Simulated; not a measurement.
# F2P2Pr, a composed functional: a self-consistent calculation at fixed positions

Program: an electronic-structure code (development build), plane waves with its own PAW datasets. The cell is a known structure type with other elements put in, then strained and with its atoms displaced. It was generated, and needn't be a real material.

## Input

Lengths are in Å, energies in eV and positions fractional. Keys for the starting density, mixing and convergence are left out.

```yaml
crystal:
  lattice:
    - [-0.000924, 3.978733, -0.021352]
    - [3.958649, -0.000924, 0.010455]
    - [1.966306, 2.014549, -4.699965]
  atoms:
    - { symbol: F, position: [0.776821, 0.256453, 0.52167] }
    - { symbol: F, position: [0.207872, 0.783822, 0.505943] }
    - { symbol: P, position: [0.374319, 0.370317, 0.224386] }
    - { symbol: P, position: [0.654863, 0.57928, 0.775855] }
    - { symbol: Pr, position: [0.959379, 0.987641, 0.026741] }
kpoints:
  mp_grid: { grid: [5, 5, 4], shift: [0.5, 0.0, 0.5] }
magnetization:
  spin_polarized: false
scf:
  occupations: { method: fermi_dirac }
  lower_state_search: "off"
hamiltonian:
  pseudopotentials: { kind: paw }
  xc: { exchange: { slater: 0.17, b88: 0.83 }, correlation: pbe }
basis:
  ecutwfc: 420
```

## Result

- Free energy: -10024.5466 eV per cell, -2004.9093 eV per atom (its zero depends on the PAW datasets)
- Energy extrapolated to zero smearing: -10024.3534 eV per cell
- Valence electrons: 37
- k-points at the start of the run: 50
- Spin: not polarised

Electrons near each atom are the smooth valence density's integral over a sphere (radii in Å: F 0.96, P 1.39, Pr 1.40). The spheres may overlap, only waves up to 11 Å⁻¹ are summed, and the values aren't ionic charges.

| Atom | Electrons |
|---|---|
| F 1 | 6.65 |
| F 2 | 6.66 |
| P 3 | 4.70 |
| P 4 | 4.72 |
| Pr 5 | 10.45 |

Long-wave Fourier components of the smooth valence density, as its integral over the cell times exp(-iG·r), in electrons:

| h k l | d, Å | Re | Im |
|---|---|---|---|
| 0 0 1 | 4.694 | -2.67 | -0.42 |
| 1 0 1 | 3.678 | -0.29 | 1.18 |
| 0 1 0 | 3.655 | 4.10 | -0.22 |
| 1 0 0 | 3.649 | 6.07 | 2.25 |
| 0 1 1 | 3.641 | 2.96 | -1.12 |
| 1 -1 0 | 2.807 | -2.12 | -1.48 |
| 1 1 1 | 2.806 | -2.23 | 2.68 |
| 1 0 2 | 2.473 | 7.59 | -0.68 |
| 0 1 -1 | 2.461 | 3.49 | 1.07 |
| 0 1 2 | 2.449 | 4.76 | -0.90 |
| 1 0 -1 | 2.447 | 3.35 | 1.34 |
| 1 -1 1 | 2.421 | 13.4 | 0.59 |
| 1 1 2 | 2.412 | 13.3 | -2.25 |
| 1 1 0 | 2.404 | 13.2 | 0.54 |

This state isn't known to be the ground state.
